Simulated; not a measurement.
# Co2O6La2, PBE: a self-consistent calculation at fixed positions

Program: an electronic-structure code (development build), plane waves with its own PAW datasets. The cell is a known structure type with other elements put in, at an estimated volume. It was generated, and needn't be a real material.

## Input

Lengths are in Å, energies in eV and positions fractional. Keys for the starting density, mixing and convergence are left out.

```yaml
crystal:
  lattice:
    - [3.90105629, 0.0, 0.0]
    - [0.0, 3.90105629, 0.0]
    - [0.0, 0.0, 7.80211257]
  atoms:
    - { symbol: Co, position: [0.0, 0.0, 0.0], spin: 4.0 }
    - { symbol: Co, position: [0.0, 0.0, 0.5], spin: 4.0 }
    - { symbol: O, position: [0.5, 0.0, 0.0] }
    - { symbol: O, position: [0.5, 0.0, 0.5] }
    - { symbol: O, position: [0.0, 0.5, 0.0] }
    - { symbol: O, position: [0.0, 0.5, 0.5] }
    - { symbol: O, position: [0.0, 0.0, 0.25] }
    - { symbol: O, position: [0.0, 0.0, 0.75] }
    - { symbol: La, position: [0.5, 0.5, 0.25] }
    - { symbol: La, position: [0.5, 0.5, 0.75] }
kpoints:
  mp_grid: { grid: [5, 5, 3], shift: [0.0, 0.0, 0.0] }
magnetization:
  spin_polarized: true
scf:
  occupations: { method: fermi_dirac, width: 0.0656 }
hamiltonian:
  pseudopotentials: { kind: paw }
  xc: pbe
basis:
  ecutwfc: 420
```

## Result

- Free energy: -26163.9524 eV per cell, -2616.3952 eV per atom (its zero depends on the PAW datasets)
- Energy extrapolated to zero smearing: -26163.8869 eV per cell
- Valence electrons: 92
- k-points at the start of the run: 12
- Spin: collinear
- Total spin moment of the cell: about 2.1 μB

Electrons near each atom are the smooth valence density's integral over a sphere (radii in Å: Co 1.39, O 0.95, La 1.40). The spheres may overlap, only waves up to 11 Å⁻¹ are summed, and the values aren't ionic charges. The spin moments are the program's own, from other spheres that don't overlap.

| Atom | Electrons | Spin moment, μB |
|---|---|---|
| Co 1 | 17.52 | 0.99 |
| Co 2 | 17.52 | 0.99 |
| O 3 | 5.66 | 0.01 |
| O 4 | 5.66 | 0.01 |
| O 5 | 5.66 | 0.01 |
| O 6 | 5.66 | 0.01 |
| O 7 | 5.66 | 0.01 |
| O 8 | 5.66 | 0.01 |
| La 9 | 8.07 | 0.00 |
| La 10 | 8.07 | 0.00 |

Long-wave Fourier components of the smooth valence density, as its integral over the cell times exp(-iG·r), in electrons:

| h k l | d, Å | Re | Im |
|---|---|---|---|
| 0 1 0 | 3.901 | 26.4 | 0.00 |
| 1 0 0 | 3.901 | 26.4 | 0.00 |
| 0 0 2 | 3.901 | 26.5 | 0.00 |
| 1 1 0 | 2.759 | 22.2 | 0.00 |
| 1 -1 0 | 2.759 | 22.2 | 0.00 |
| 0 1 2 | 2.759 | 22.2 | 0.00 |
| 0 1 -2 | 2.759 | 22.2 | 0.00 |
| 1 0 2 | 2.759 | 22.2 | 0.00 |
| 1 0 -2 | 2.759 | 22.2 | 0.00 |
| 1 1 2 | 2.252 | -4.31 | 0.00 |
| 1 1 -2 | 2.252 | -4.31 | 0.00 |
| 1 -1 2 | 2.252 | -4.31 | 0.00 |
| 1 -1 -2 | 2.252 | -4.31 | 0.00 |
| 0 2 0 | 1.950 | 38.5 | 0.00 |

This state isn't known to be the ground state.
